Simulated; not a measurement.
# IrO6Ba2La, r2SCAN: a self-consistent calculation at fixed positions

Program: an electronic-structure code (development build), plane waves with its own PAW datasets. The cell is a known structure type with other elements put in, at an estimated volume. It was generated, and needn't be a real material.

## Input

Lengths are in Å, energies in eV and positions fractional. Keys for the starting density, mixing and convergence are left out.

```yaml
crystal:
  lattice:
    - [0.0, 4.179198, 4.179198]
    - [4.179198, 0.0, 4.179198]
    - [4.179198, 4.179198, 0.0]
  atoms:
    - { symbol: Ir, position: [0.5, 0.5, 0.5] }
    - { symbol: O, position: [0.7326, 0.2674, 0.2674] }
    - { symbol: O, position: [0.2674, 0.7326, 0.2674] }
    - { symbol: O, position: [0.2674, 0.7326, 0.7326] }
    - { symbol: O, position: [0.7326, 0.2674, 0.7326] }
    - { symbol: O, position: [0.2674, 0.2674, 0.7326] }
    - { symbol: O, position: [0.7326, 0.7326, 0.2674] }
    - { symbol: Ba, position: [0.25, 0.25, 0.25] }
    - { symbol: Ba, position: [0.75, 0.75, 0.75] }
    - { symbol: La, position: [0.0, 0.0, 0.0] }
kpoints:
  mp_grid: { grid: [4, 4, 4], shift: [0.0, 0.0, 0.0] }
magnetization:
  spin_polarized: true
  magnetic_field: -27.12
scf:
  occupations: { method: fermi_dirac }
hamiltonian:
  pseudopotentials: { kind: paw }
  xc: r2scan
basis:
  ecutwfc: 500
```

## Result

- Free energy: -33563.0242 eV per cell, -3356.3024 eV per atom (its zero depends on the PAW datasets)
- Energy extrapolated to zero smearing: -33562.9758 eV per cell
- Valence electrons: 84
- k-points at the start of the run: 8
- Spin: collinear
- Total spin moment of the cell: about -2.0 μB

Electrons near each atom are the smooth valence density's integral over a sphere (radii in Å: Ir 1.40, O 0.95, Ba 1.40, La 1.40). The spheres may overlap, only waves up to 11 Å⁻¹ are summed, and the values aren't ionic charges. The spin moments are the program's own, from other spheres that don't overlap.

| Atom | Electrons | Spin moment, μB |
|---|---|---|
| Ir 1 | 16.82 | -0.86 |
| O 2 | 5.77 | -0.11 |
| O 3 | 5.77 | -0.11 |
| O 4 | 5.77 | -0.11 |
| O 5 | 5.77 | -0.11 |
| O 6 | 5.77 | -0.11 |
| O 7 | 5.77 | -0.11 |
| Ba 8 | 7.36 | -0.01 |
| Ba 9 | 7.36 | -0.01 |
| La 10 | 8.69 | 0.00 |

Long-wave Fourier components of the smooth valence density, as the integral over the cell of the density times exp(-iG·r), in electrons:

| h k l | d, Å | Re | Im |
|---|---|---|---|
| 0 0 1 | 4.826 | -9.70 | 0.00 |
| 0 1 0 | 4.826 | -9.70 | 0.00 |
| 1 0 0 | 4.826 | -9.70 | 0.00 |
| 1 1 1 | 4.826 | -9.70 | 0.00 |
| 0 1 1 | 4.179 | 18.6 | 0.00 |
| 1 0 1 | 4.179 | 18.6 | 0.00 |
| 1 1 0 | 4.179 | 18.6 | 0.00 |
| 0 1 -1 | 2.955 | 11.6 | 0.00 |
| 1 0 -1 | 2.955 | 11.6 | 0.00 |
| 1 1 2 | 2.955 | 11.6 | 0.00 |
| 1 2 1 | 2.955 | 11.6 | 0.00 |
| 1 -1 0 | 2.955 | 11.6 | 0.00 |
| 2 1 1 | 2.955 | 11.6 | 0.00 |
| 0 1 2 | 2.520 | -4.31 | 0.00 |

This state isn't known to be the ground state.
